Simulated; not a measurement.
# TlO4, PBE: a self-consistent calculation at fixed positions

Program: an electronic-structure code (development build), plane waves with its own PAW datasets. The cell is a crystal's, with a point defect. It was generated, and needn't be a real material.

## Input

Lengths are in Å, energies in eV and positions fractional. Keys for the starting density, mixing and convergence are left out.

```yaml
crystal:
  lattice:
    - [-0.002167, 3.747072, 3.730856]
    - [3.751487, -0.018413, 3.747102]
    - [3.728311, 3.740142, 0.004763]
  atoms:
    - { symbol: Tl, position: [0.484243, 0.515685, 0.481406] }
    - { symbol: O, position: [0.145138, 0.105712, 0.112908] }
    - { symbol: O, position: [0.621151, 0.130827, 0.158434] }
    - { symbol: O, position: [0.125321, 0.138166, 0.595638] }
    - { symbol: O, position: [0.14915, 0.591822, 0.146181] }
kpoints:
  mp_grid: { grid: [4, 4, 4], shift: [0.5, 0.5, 0.5] }
magnetization:
  spin_polarized: false
scf:
  occupations: { method: fermi_dirac }
  lower_state_search: "off"
hamiltonian:
  pseudopotentials: { kind: paw }
  xc: pbe
basis:
  ecutwfc: 420
```

## Result

- Free energy: -13695.1413 eV per cell, -2739.0283 eV per atom (its zero depends on the PAW datasets)
- Energy extrapolated to zero smearing: -13694.9794 eV per cell
- Valence electrons: 37
- k-points at the start of the run: 32
- Spin: not polarised

Electrons near each atom are the smooth valence density's integral over a sphere (radii in Å: Tl 1.40, O 0.95). The spheres may overlap, only waves up to 11 Å⁻¹ are summed, and the values aren't ionic charges.

| Atom | Electrons |
|---|---|
| Tl 1 | 10.94 |
| O 2 | 5.09 |
| O 3 | 5.09 |
| O 4 | 5.08 |
| O 5 | 5.09 |

Long-wave Fourier components of the smooth valence density, as its integral over the cell times exp(-iG·r), in electrons:

| h k l | d, Å | Re | Im |
|---|---|---|---|
| 0 1 0 | 4.345 | -2.59 | -7.11 |
| 1 0 0 | 4.320 | -3.05 | -9.13 |
| 1 1 1 | 4.316 | -1.01 | 5.05 |
| 0 0 1 | 4.309 | -3.53 | -9.83 |
| 1 0 1 | 3.753 | 6.57 | 1.80 |
| 0 1 1 | 3.741 | 7.25 | 0.34 |
| 1 1 0 | 3.736 | 7.68 | 0.01 |
| 1 -1 0 | 2.658 | 5.91 | 1.69 |
| 0 1 -1 | 2.652 | 6.03 | -0.73 |
| 1 2 1 | 2.651 | 5.84 | -2.06 |
| 2 1 1 | 2.644 | 5.67 | 1.78 |
| 1 1 2 | 2.640 | 5.44 | -2.66 |
| 1 0 -1 | 2.636 | 5.96 | -1.13 |
| 1 -1 1 | 2.269 | -8.54 | 3.36 |

This state isn't known to be the ground state.
